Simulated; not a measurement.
# MgAlF5, a composed functional: a self-consistent calculation at fixed positions

Program: an electronic-structure code (development build), plane waves with its own PAW datasets. The cell matches entry 9017774 of the Crystallography Open Database, at 0.997 times its volume per atom.

## Input

Lengths are in Å, energies in eV and positions fractional. Keys for the starting density, mixing and convergence are left out.

```yaml
crystal:
  lattice:
    - [0.0, 0.0, 3.539562]
    - [3.630474, -3.058529, 1.769781]
    - [3.630474, 3.058529, -1.769781]
  atoms:
    - { symbol: Mg, position: [0.0, 0.0, 0.0] }
    - { symbol: Al, position: [0.0, 0.5, 0.5] }
    - { symbol: F, position: [0.0, 0.74, 0.74] }
    - { symbol: F, position: [0.0, 0.26, 0.26] }
    - { symbol: F, position: [0.5, 0.5, 0.5] }
    - { symbol: F, position: [0.71, 0.79, 0.21] }
    - { symbol: F, position: [0.29, 0.21, 0.79] }
kpoints:
  mp_grid: { grid: [4, 2, 2], shift: [0, 0, 0] }
magnetization:
  spin_polarized: false
scf:
  occupations: { method: fermi_dirac }
hamiltonian:
  pseudopotentials: { kind: paw }
  xc:
    exchange: pbe
    correlation: pbe
    exx: { coeff: 0.333, omega: 0.337 }
basis:
  ecutwfc: 420
```

## Result

The hybrid ran on the mesh above. Its free energy and density were then corrected to a 6×4×4 mesh, by adding the change that a PBE run showed between the two meshes.

- Free energy: -6513.7144 eV per cell, -930.5306 eV per atom (its zero depends on the PAW datasets)
- Valence electrons: 48
- k-points at the start of the run: 9
- Spin: not polarised

Electrons near each atom are the smooth valence density's integral over a sphere (radii in Å: Mg 1.40, Al 1.40, F 0.96). The spheres may overlap, only waves up to 11 Å⁻¹ are summed, and the values aren't ionic charges.

| Atom | Electrons |
|---|---|
| Mg 1 | 9.48 |
| Al 2 | 5.49 |
| F 3 | 6.87 |
| F 4 | 6.87 |
| F 5 | 6.90 |
| F 6 | 6.84 |
| F 7 | 6.84 |

Long-wave Fourier components of the smooth valence density, as its integral over the cell times exp(-iG·r), in electrons:

| h k l | d, Å | Re | Im |
|---|---|---|---|
| 0 0 1 | 4.678 | 2.88 | 0.00 |
| 0 1 0 | 4.678 | 2.88 | 0.00 |
| 0 1 1 | 3.631 | 14.2 | 0.00 |
| 1 0 -1 | 3.182 | 0.23 | 0.00 |
| 1 1 0 | 3.182 | 0.23 | 0.00 |
| 1 0 0 | 3.064 | 10.4 | 0.00 |
| 1 1 -1 | 3.064 | 10.4 | 0.00 |
| 0 1 -1 | 3.058 | 14.6 | 0.00 |
| 1 0 -2 | 2.341 | -10.0 | 0.00 |
| 1 1 1 | 2.341 | -10.0 | 0.00 |
| 1 2 0 | 2.341 | -10.0 | 0.00 |
| 1 -1 -1 | 2.341 | -10.0 | 0.00 |
| 0 0 2 | 2.339 | -6.48 | 0.00 |
| 0 2 0 | 2.339 | -6.48 | 0.00 |

This state isn't known to be the ground state.
